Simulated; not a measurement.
# NH6Zr2O6, r2SCAN: a self-consistent calculation at fixed positions

Program: an electronic-structure code (development build), plane waves with its own PAW datasets. The cell is a known structure type with other elements put in, at an estimated volume. It was generated, and needn't be a real material.

## Input

Lengths are in Å, energies in eV and positions fractional. Keys for the starting density, mixing and convergence are left out.

```yaml
crystal:
  lattice:
    - [2.903585, 1.676382, 3.79184]
    - [-2.903585, 1.676382, 3.79184]
    - [0.0, -3.352773, 3.79184]
  atoms:
    - { symbol: "N", position: [0.0, 0.0, 0.0] }
    - { symbol: H, position: [0.23731, 0.359005, 0.797866] }
    - { symbol: H, position: [0.797866, 0.23731, 0.359005] }
    - { symbol: H, position: [0.359005, 0.797866, 0.23731] }
    - { symbol: H, position: [0.76269, 0.640995, 0.202134] }
    - { symbol: H, position: [0.202134, 0.76269, 0.640995] }
    - { symbol: H, position: [0.640995, 0.202134, 0.76269] }
    - { symbol: Zr, position: [0.28715, 0.28715, 0.28715] }
    - { symbol: Zr, position: [0.71285, 0.71285, 0.71285] }
    - { symbol: O, position: [0.296, 0.1778, 0.7986] }
    - { symbol: O, position: [0.7986, 0.296, 0.1778] }
    - { symbol: O, position: [0.1778, 0.7986, 0.296] }
    - { symbol: O, position: [0.704, 0.8222, 0.2014] }
    - { symbol: O, position: [0.2014, 0.704, 0.8222] }
    - { symbol: O, position: [0.8222, 0.2014, 0.704] }
kpoints:
  mp_grid: { grid: [4, 4, 4], shift: [0.5, 0.5, 0.5] }
magnetization:
  spin_polarized: false
scf:
  occupations: { method: gaussian, width: 0.0828 }
  lower_state_search: "off"
hamiltonian:
  pseudopotentials: { kind: paw }
  xc: r2scan
basis:
  ecutwfc: 500
```

## Result

- Free energy: -12267.8873 eV per cell, -817.8592 eV per atom (its zero depends on the PAW datasets)
- Energy extrapolated to zero smearing: -12267.8780 eV per cell
- Valence electrons: 71
- k-points at the start of the run: 12
- Spin: not polarised

Electrons near each atom are the smooth valence density's integral over a sphere (radii in Å: N 1.02, H 0.66, Zr 1.40, O 0.95). The spheres may overlap, only waves up to 11 Å⁻¹ are summed, and the values aren't ionic charges.

| Atom | Electrons |
|---|---|
| N 1 | 4.46 |
| H 2 | 1.42 |
| H 3 | 1.42 |
| H 4 | 1.42 |
| H 5 | 1.42 |
| H 6 | 1.42 |
| H 7 | 1.42 |
| Zr 8 | 9.87 |
| Zr 9 | 9.87 |
| O 10 | 5.97 |
| O 11 | 5.97 |
| O 12 | 5.97 |
| O 13 | 5.97 |
| O 14 | 5.97 |
| O 15 | 5.97 |

Long-wave Fourier components of the smooth valence density, as its integral over the cell times exp(-iG·r), in electrons:

| h k l | d, Å | Re | Im |
|---|---|---|---|
| 1 0 0 | 4.600 | 4.51 | 0.00 |
| 0 1 0 | 4.600 | 4.51 | 0.00 |
| 0 0 1 | 4.600 | 4.51 | 0.00 |
| 1 1 1 | 3.792 | 6.08 | 0.00 |
| 0 1 1 | 3.768 | -0.20 | 0.00 |
| 1 0 1 | 3.768 | -0.20 | 0.00 |
| 1 1 0 | 3.768 | -0.20 | 0.00 |
| 1 -1 0 | 2.904 | 4.46 | 0.00 |
| 1 0 -1 | 2.904 | 4.46 | 0.00 |
| 0 1 -1 | 2.904 | 4.46 | 0.00 |
| 2 1 1 | 2.475 | 0.24 | 0.00 |
| 1 2 1 | 2.475 | 0.24 | 0.00 |
| 1 1 2 | 2.475 | 0.24 | 0.00 |
| 1 -1 1 | 2.455 | 1.13 | 0.00 |

This state isn't known to be the ground state.
